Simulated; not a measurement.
# Sb2Au3K3, PBE0: a self-consistent calculation at fixed positions

Program: an electronic-structure code (development build), plane waves with its own PAW datasets. The cell is a crystal's, with a point defect. It was generated, and needn't be a real material.

## Input

Lengths are in Å, energies in eV and positions fractional. Keys for the starting density, mixing and convergence are left out.

```yaml
crystal:
  lattice:
    - [6.534615, -0.11102, 0.006687]
    - [-3.363453, 5.305906, 0.063655]
    - [-3.291617, 1.895178, 7.069383]
  atoms:
    - { symbol: Sb, position: [0.502554, 0.506211, 0.498589] }
    - { symbol: Au, position: [0.500893, 0.987088, 0.001804] }
    - { symbol: Au, position: [0.997368, 0.501136, 0.995041] }
    - { symbol: Au, position: [0.500696, 0.497806, 0.005779] }
    - { symbol: Sb, position: [0.240632, 0.751224, 0.728284] }
    - { symbol: K, position: [0.758867, 0.24674, 0.276406] }
    - { symbol: K, position: [0.088579, 0.931162, 0.240035] }
    - { symbol: K, position: [0.925401, 0.082853, 0.760089] }
kpoints:
  mp_grid: { grid: [2, 2, 2], shift: [0, 0, 0] }
magnetization:
  spin_polarized: false
scf:
  occupations: { method: fermi_dirac, width: 0.0249 }
hamiltonian:
  pseudopotentials: { kind: paw }
  xc: pbe0
basis:
  ecutwfc: 420
```

## Result

The hybrid ran on the mesh above. Its free energy and density were then corrected to a 4×4×3 mesh, by adding the change that a PBE run showed between the two meshes.

- Free energy: -57038.8836 eV per cell, -7129.8605 eV per atom (its zero depends on the PAW datasets)
- Valence electrons: 114
- k-points at the start of the run: 8
- Spin: not polarised

Electrons near each atom are the smooth valence density's integral over a sphere (radii in Å: Sb 1.40, Au 1.40, K 1.40). The spheres may overlap, only waves up to 11 Å⁻¹ are summed, and the values aren't ionic charges.

| Atom | Electrons |
|---|---|
| Sb 1 | 12.86 |
| Au 2 | 17.83 |
| Au 3 | 17.85 |
| Au 4 | 17.83 |
| Sb 5 | 13.12 |
| K 6 | 8.07 |
| K 7 | 7.84 |
| K 8 | 7.84 |

Long-wave Fourier components of the smooth valence density, as its integral over the cell times exp(-iG·r), in electrons:

| h k l | d, Å | Re | Im |
|---|---|---|---|
| 0 0 1 | 7.049 | 36.3 | 5.16 |
| 1 -1 -1 | 5.460 | -14.9 | 6.74 |
| 1 0 0 | 5.306 | -15.1 | -5.09 |
| 0 1 0 | 5.062 | -15.6 | 6.21 |
| 1 -1 0 | 4.950 | -14.8 | 0.68 |
| 1 0 -1 | 4.820 | -14.9 | -1.25 |
| 0 1 1 | 4.748 | -15.2 | -0.20 |
| 1 -1 -2 | 3.877 | 7.37 | 1.51 |
| 1 0 1 | 3.828 | 7.48 | 2.48 |
| 0 1 -1 | 3.677 | 7.82 | 0.33 |
| 0 0 2 | 3.524 | 23.6 | -1.08 |
| 1 -1 1 | 3.364 | -28.1 | -4.58 |
| 0 1 2 | 3.334 | -27.1 | -2.64 |
| 1 0 -2 | 3.318 | -27.5 | 3.10 |

This state isn't known to be the ground state.
